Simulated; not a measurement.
# Ba2Mn2As2F2, a composed functional: a self-consistent calculation at fixed positions

Program: an electronic-structure code (development build), plane waves with its own PAW datasets. The cell is a known structure type with other elements put in, at an estimated volume. It was generated, and needn't be a real material.

## Input

Lengths are in Å, energies in eV and positions fractional. Keys for the starting density, mixing and convergence are left out.

```yaml
crystal:
  lattice:
    - [4.195298, 0.0, 0.0]
    - [0.0, 4.195298, 0.0]
    - [0.0, 0.0, 9.540448]
  atoms:
    - { symbol: Ba, position: [0.25, 0.25, 0.33343] }
    - { symbol: Ba, position: [0.75, 0.75, 0.66657] }
    - { symbol: Mn, position: [0.25, 0.75, 0.0] }
    - { symbol: Mn, position: [0.75, 0.25, 0.0] }
    - { symbol: As, position: [0.75, 0.75, 0.1444] }
    - { symbol: As, position: [0.25, 0.25, 0.8556] }
    - { symbol: F, position: [0.25, 0.75, 0.5] }
    - { symbol: F, position: [0.75, 0.25, 0.5] }
kpoints:
  mp_grid: { grid: [3, 3, 1], shift: [0, 0, 0] }
magnetization:
  spin_polarized: false
scf:
  occupations: { method: fermi_dirac }
hamiltonian:
  pseudopotentials: { kind: paw }
  xc: { preset: r2scan0, exx: 0.333 }
basis:
  ecutwfc: 500
```

## Result

The hybrid ran on the mesh above. Its free energy and density were then corrected to a 4×4×2 mesh, by adding the change that an r2SCAN run showed between the two meshes.

- Free energy: -31081.9543 eV per cell, -3885.2443 eV per atom (its zero depends on the PAW datasets)
- Valence electrons: 94
- k-points at the start of the run: 3
- Spin: not polarised

Electrons near each atom are the smooth valence density's integral over a sphere (radii in Å: Ba 1.40, Mn 1.40, As 1.40, F 0.96). The spheres may overlap, only waves up to 11 Å⁻¹ are summed, and the values aren't ionic charges.

| Atom | Electrons |
|---|---|
| Ba 1 | 7.34 |
| Ba 2 | 7.34 |
| Mn 3 | 14.39 |
| Mn 4 | 14.39 |
| As 5 | 14.29 |
| As 6 | 14.29 |
| F 7 | 6.78 |
| F 8 | 6.78 |

Long-wave Fourier components of the smooth valence density, as its integral over the cell times exp(-iG·r), in electrons:

| h k l | d, Å | Re | Im |
|---|---|---|---|
| 0 0 1 | 9.540 | 23.9 | 0.00 |
| 0 0 2 | 4.770 | 26.2 | 0.00 |
| 0 1 1 | 3.840 | 9.81 | 0.00 |
| 0 1 -1 | 3.840 | -9.81 | 0.00 |
| 1 0 1 | 3.840 | 9.81 | 0.00 |
| 1 0 -1 | 3.840 | -9.81 | 0.00 |
| 0 0 3 | 3.180 | -1.61 | 0.00 |
| 0 1 2 | 3.150 | 26.6 | 0.00 |
| 0 1 -2 | 3.150 | -26.6 | 0.00 |
| 1 0 2 | 3.150 | 26.6 | 0.00 |
| 1 0 -2 | 3.150 | -26.6 | 0.00 |
| 1 1 0 | 2.966 | 4.76 | 0.00 |
| 1 -1 0 | 2.966 | -4.76 | 0.00 |
| 1 1 1 | 2.833 | 0.30 | 0.00 |

This state isn't known to be the ground state.
